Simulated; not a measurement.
# YAu2, r2SCAN: a self-consistent calculation at fixed positions

Program: an electronic-structure code (development build), plane waves with its own PAW datasets. The cell is a crystal's, with a point defect. It was generated, and needn't be a real material.

## Input

Lengths are in Å, energies in eV and positions fractional. Keys for the starting density, mixing and convergence are left out.

```yaml
crystal:
  lattice:
    - [6.885691, 0.115908, -0.263056]
    - [0.057954, 3.758297, -0.044474]
    - [-0.131528, -0.044474, 3.532174]
  atoms:
    - { symbol: "Y", position: [0.746969, 0.504222, 0.488436] }
    - { symbol: Au, position: [0.00349, 0.998007, 0.998576] }
    - { symbol: Au, position: [0.493948, 0.993311, 0.991883] }
kpoints:
  mp_grid: { grid: [3, 5, 5], shift: [0.0, 0.0, 0.5] }
magnetization:
  spin_polarized: false
scf:
  occupations: { method: fermi_dirac }
  lower_state_search: "off"
hamiltonian:
  pseudopotentials: { kind: paw }
  xc: r2scan
basis:
  ecutwfc: 500
```

## Result

- Free energy: -30187.9156 eV per cell, -10062.6385 eV per atom (its zero depends on the PAW datasets)
- Energy extrapolated to zero smearing: -30187.8970 eV per cell
- Valence electrons: 49
- k-points at the start of the run: 38
- Spin: not polarised

Electrons near each atom are the smooth valence density's integral over a sphere (radii in Å: Y 1.40, Au 1.40). The spheres may overlap, only waves up to 11 Å⁻¹ are summed, and the values aren't ionic charges.

| Atom | Electrons |
|---|---|
| Y 1 | 8.72 |
| Au 2 | 17.75 |
| Au 3 | 17.76 |

Long-wave Fourier components of the smooth valence density, as its integral over the cell times exp(-iG·r), in electrons:

| h k l | d, Å | Re | Im |
|---|---|---|---|
| 1 0 0 | 6.869 | -0.17 | 8.11 |
| 0 1 0 | 3.756 | 21.3 | 0.94 |
| 0 0 1 | 3.524 | 20.5 | 0.35 |
| 2 0 0 | 3.434 | 20.1 | 0.19 |
| 1 1 0 | 3.339 | -0.01 | -6.78 |
| 1 -1 0 | 3.253 | 0.25 | -5.81 |
| 1 0 -1 | 3.235 | -0.30 | -5.68 |
| 1 0 1 | 3.044 | 0.52 | -6.20 |
| 0 1 -1 | 2.599 | 24.6 | -0.48 |
| 2 1 0 | 2.575 | 24.4 | 0.93 |
| 2 0 -1 | 2.557 | 24.3 | -0.42 |
| 0 1 1 | 2.541 | 24.0 | 1.33 |
| 2 -1 0 | 2.497 | 23.6 | 0.05 |
| 1 1 -1 | 2.495 | 0.34 | 3.71 |

This state isn't known to be the ground state.
